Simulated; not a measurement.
# LaAg2Tm, PBE: a self-consistent calculation at fixed positions

Program: an electronic-structure code (development build), plane waves with its own PAW datasets. The cell is a known structure type with other elements put in, then strained and with its atoms displaced. It was generated, and needn't be a real material.

## Input

Lengths are in Å, energies in eV and positions fractional. Keys for the starting density, mixing and convergence are left out.

```yaml
crystal:
  lattice:
    - [0.006395, 3.472113, 3.45184]
    - [3.458946, 0.005861, 3.452374]
    - [3.462763, 3.476464, 0.002044]
  atoms:
    - { symbol: La, position: [0.970836, 0.016176, 0.985997] }
    - { symbol: Ag, position: [0.226839, 0.300601, 0.249246] }
    - { symbol: Ag, position: [0.733698, 0.793757, 0.731324] }
    - { symbol: Tm, position: [0.521781, 0.494691, 0.511065] }
kpoints:
  mp_grid: { grid: [5, 5, 5], shift: [0.5, 0.0, 0.0] }
magnetization:
  spin_polarized: false
scf:
  occupations: { method: fermi_dirac }
  lower_state_search: "off"
hamiltonian:
  pseudopotentials: { kind: paw }
  xc: pbe
basis:
  ecutwfc: 420
```

## Result

- Free energy: -34342.4881 eV per cell, -8585.6220 eV per atom (its zero depends on the PAW datasets)
- Energy extrapolated to zero smearing: -34342.2956 eV per cell
- Valence electrons: 72
- k-points at the start of the run: 63
- Spin: not polarised

Electrons near each atom are the smooth valence density's integral over a sphere (radii in Å: La 1.40, Ag 1.40, Tm 1.40). The spheres may overlap, only waves up to 11 Å⁻¹ are summed, and the values aren't ionic charges.

| Atom | Electrons |
|---|---|
| La 1 | 8.47 |
| Ag 2 | 18.32 |
| Ag 3 | 18.33 |
| Tm 4 | 21.07 |

Long-wave Fourier components of the smooth valence density, as its integral over the cell times exp(-iG·r), in electrons:

| h k l | d, Å | Re | Im |
|---|---|---|---|
| 1 1 1 | 4.001 | -10.3 | 3.94 |
| 0 0 1 | 3.998 | -13.8 | 1.69 |
| 0 1 0 | 3.992 | -12.8 | -1.04 |
| 1 0 0 | 3.991 | -11.4 | 3.64 |
| 1 0 1 | 3.471 | -5.78 | -7.28 |
| 0 1 1 | 3.458 | -4.88 | 5.78 |
| 1 1 0 | 3.451 | -5.41 | 3.41 |
| 1 1 2 | 2.453 | 37.0 | -3.72 |
| 2 1 1 | 2.448 | 36.7 | -3.05 |
| 0 1 -1 | 2.447 | 36.1 | -6.46 |
| 1 -1 0 | 2.446 | 35.3 | 7.00 |
| 1 2 1 | 2.443 | 35.5 | -10.1 |
| 1 0 -1 | 2.442 | 37.3 | 0.64 |
| 2 1 2 | 2.094 | -11.4 | 5.12 |

This state isn't known to be the ground state.
